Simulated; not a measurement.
# Hg3Sr3O6, a composed functional: a self-consistent calculation at fixed positions

Program: an electronic-structure code (development build), plane waves with its own PAW datasets. The cell is disordered. It was generated, and needn't be a real material.

## Input

Lengths are in Å, energies in eV and positions fractional. Keys for the starting density, mixing and convergence are left out.

```yaml
crystal:
  lattice:
    - [6.294062, 0.117929, -0.717626]
    - [-1.781595, 5.959339, -0.331127]
    - [0.582287, -0.027356, 6.988233]
  atoms:
    - { symbol: Hg, position: [0.033232, 0.310081, 0.126478] }
    - { symbol: Hg, position: [0.425415, 0.939094, 0.58474] }
    - { symbol: Hg, position: [0.673491, 0.978209, 0.25178] }
    - { symbol: Sr, position: [0.208904, 0.868867, 0.984616] }
    - { symbol: Sr, position: [0.979017, 0.194245, 0.654145] }
    - { symbol: Sr, position: [0.613635, 0.513492, 0.465933] }
    - { symbol: O, position: [0.313795, 0.118458, 0.331557] }
    - { symbol: O, position: [0.072787, 0.652291, 0.570181] }
    - { symbol: O, position: [0.406257, 0.550602, 0.814223] }
    - { symbol: O, position: [0.555857, 0.332718, 0.905921] }
    - { symbol: O, position: [0.76715, 0.672979, 0.064764] }
    - { symbol: O, position: [0.010422, 0.659888, 0.293039] }
kpoints:
  mp_grid: { grid: [3, 3, 3], shift: [0.5, 0.0, 0.0] }
magnetization:
  spin_polarized: false
scf:
  occupations: { method: fermi_dirac, width: 0.0153 }
  lower_state_search: "off"
hamiltonian:
  pseudopotentials: { kind: paw }
  xc: { exchange: r2scan, correlation: pbesol }
basis:
  ecutwfc: 500
```

## Result

- Free energy: -55620.7453 eV per cell, -4635.0621 eV per atom (its zero depends on the PAW datasets)
- Energy extrapolated to zero smearing: -55620.7452 eV per cell
- Valence electrons: 126
- k-points at the start of the run: 14
- Spin: not polarised

Electrons near each atom are the smooth valence density's integral over a sphere (radii in Å: Hg 1.40, Sr 1.40, O 0.95). The spheres may overlap, only waves up to 11 Å⁻¹ are summed, and the values aren't ionic charges.

| Atom | Electrons |
|---|---|
| Hg 1 | 18.52 |
| Hg 2 | 18.55 |
| Hg 3 | 18.53 |
| Sr 4 | 7.94 |
| Sr 5 | 7.89 |
| Sr 6 | 7.92 |
| O 7 | 5.50 |
| O 8 | 5.42 |
| O 9 | 5.34 |
| O 10 | 5.26 |
| O 11 | 5.33 |
| O 12 | 5.35 |

Long-wave Fourier components of the smooth valence density, as the integral over the cell of the density times exp(-iG·r), in electrons:

| h k l | d, Å | Re | Im |
|---|---|---|---|
| 0 0 1 | 6.980 | -4.74 | -18.0 |
| 1 0 0 | 6.109 | -3.82 | -1.14 |
| 0 1 0 | 5.989 | 14.4 | -0.83 |
| 1 -1 0 | 4.984 | -18.7 | 10.8 |
| 0 1 -1 | 4.766 | -7.80 | -2.33 |
| 1 0 -1 | 4.724 | -0.16 | 15.6 |
| 1 0 1 | 4.480 | 32.5 | -10.3 |
| 0 1 1 | 4.352 | -16.9 | -17.8 |
| 1 -1 1 | 4.120 | 23.7 | 6.97 |
| 1 -1 -1 | 3.995 | 1.68 | 7.07 |
| 1 1 0 | 3.804 | -18.5 | -13.2 |
| 0 0 2 | 3.490 | -0.95 | -20.3 |
| 1 1 -1 | 3.477 | -1.60 | -22.9 |
| 1 1 1 | 3.219 | 14.1 | 24.4 |

This state isn't known to be the ground state.
